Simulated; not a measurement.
# Ba2O5FeW, LDA with spin-orbit coupling: a self-consistent calculation at fixed positions

Program: an electronic-structure code (development build), plane waves with its own PAW datasets. The cell is a crystal's, with a point defect. It was generated, and needn't be a real material.

## Input

Lengths are in Å, energies in eV and positions fractional. Keys for the starting density, mixing and convergence are left out.

```yaml
crystal:
  lattice:
    - [-0.008112, 4.081817, 4.105554]
    - [4.108554, 0.005823, 4.091619]
    - [4.106875, 4.066202, 0.007503]
  atoms:
    - { symbol: Ba, position: [0.246248, 0.234053, 0.297265] }
    - { symbol: Ba, position: [0.751858, 0.749375, 0.784425] }
    - { symbol: O, position: [0.744646, 0.259764, 0.220997] }
    - { symbol: O, position: [0.278115, 0.697745, 0.767724] }
    - { symbol: O, position: [0.7533, 0.236532, 0.750461] }
    - { symbol: O, position: [0.243462, 0.24298, 0.791131] }
    - { symbol: O, position: [0.75164, 0.72706, 0.260205] }
    - { symbol: Fe, position: [0.981327, 0.973937, 0.00116] }
    - { symbol: W, position: [0.50077, 0.455126, 0.498571] }
kpoints:
  mp_grid: { grid: [4, 4, 4], shift: [0.0, 0.0, 0.0] }
magnetization:
  noncollinear: true
  spin_orbit: true
scf:
  occupations: { method: fermi_dirac }
hamiltonian:
  pseudopotentials: { kind: paw_fr }
  xc: lda
basis:
  ecutwfc: 420
```

## Result

- Free energy: -28922.5641 eV per cell, -3213.6182 eV per atom (its zero depends on the PAW datasets)
- Energy extrapolated to zero smearing: -28922.4807 eV per cell
- Valence electrons: 80
- k-points at the start of the run: 36
- Spin: spinor wavefunctions, with every site's spin moment under 0.01 μB

Electrons near each atom are the smooth valence density's integral over a sphere (radii in Å: Ba 1.40, O 0.95, Fe 1.40, W 1.40). The spheres may overlap, only waves up to 11 Å⁻¹ are summed, and the values aren't ionic charges.

| Atom | Electrons |
|---|---|
| Ba 1 | 7.39 |
| Ba 2 | 7.41 |
| O 3 | 5.64 |
| O 4 | 5.58 |
| O 5 | 5.63 |
| O 6 | 5.62 |
| O 7 | 5.60 |
| Fe 8 | 15.84 |
| W 9 | 12.66 |

Long-wave Fourier components of the smooth valence density, as its integral over the cell times exp(-iG·r), in electrons:

| h k l | d, Å | Re | Im |
|---|---|---|---|
| 1 0 0 | 4.740 | 2.74 | 7.08 |
| 1 1 1 | 4.728 | 1.94 | 6.42 |
| 0 1 0 | 4.719 | 2.01 | -6.17 |
| 0 0 1 | 4.716 | 5.50 | 5.22 |
| 0 1 1 | 4.112 | 16.6 | 4.97 |
| 1 1 0 | 4.095 | 16.1 | 5.45 |
| 1 0 1 | 4.071 | 26.9 | 2.39 |
| 1 0 -1 | 2.904 | 11.4 | 2.30 |
| 1 2 1 | 2.899 | 9.61 | 5.86 |
| 1 -1 0 | 2.896 | 20.2 | -1.30 |
| 2 1 1 | 2.895 | 18.7 | 5.30 |
| 1 1 2 | 2.889 | 18.4 | -1.04 |
| 0 1 -1 | 2.880 | 18.9 | 3.90 |
| 1 -1 -1 | 2.480 | 7.51 | 4.86 |

A later search on this cell and these settings reached a lower state, so the state above isn't the ground state.
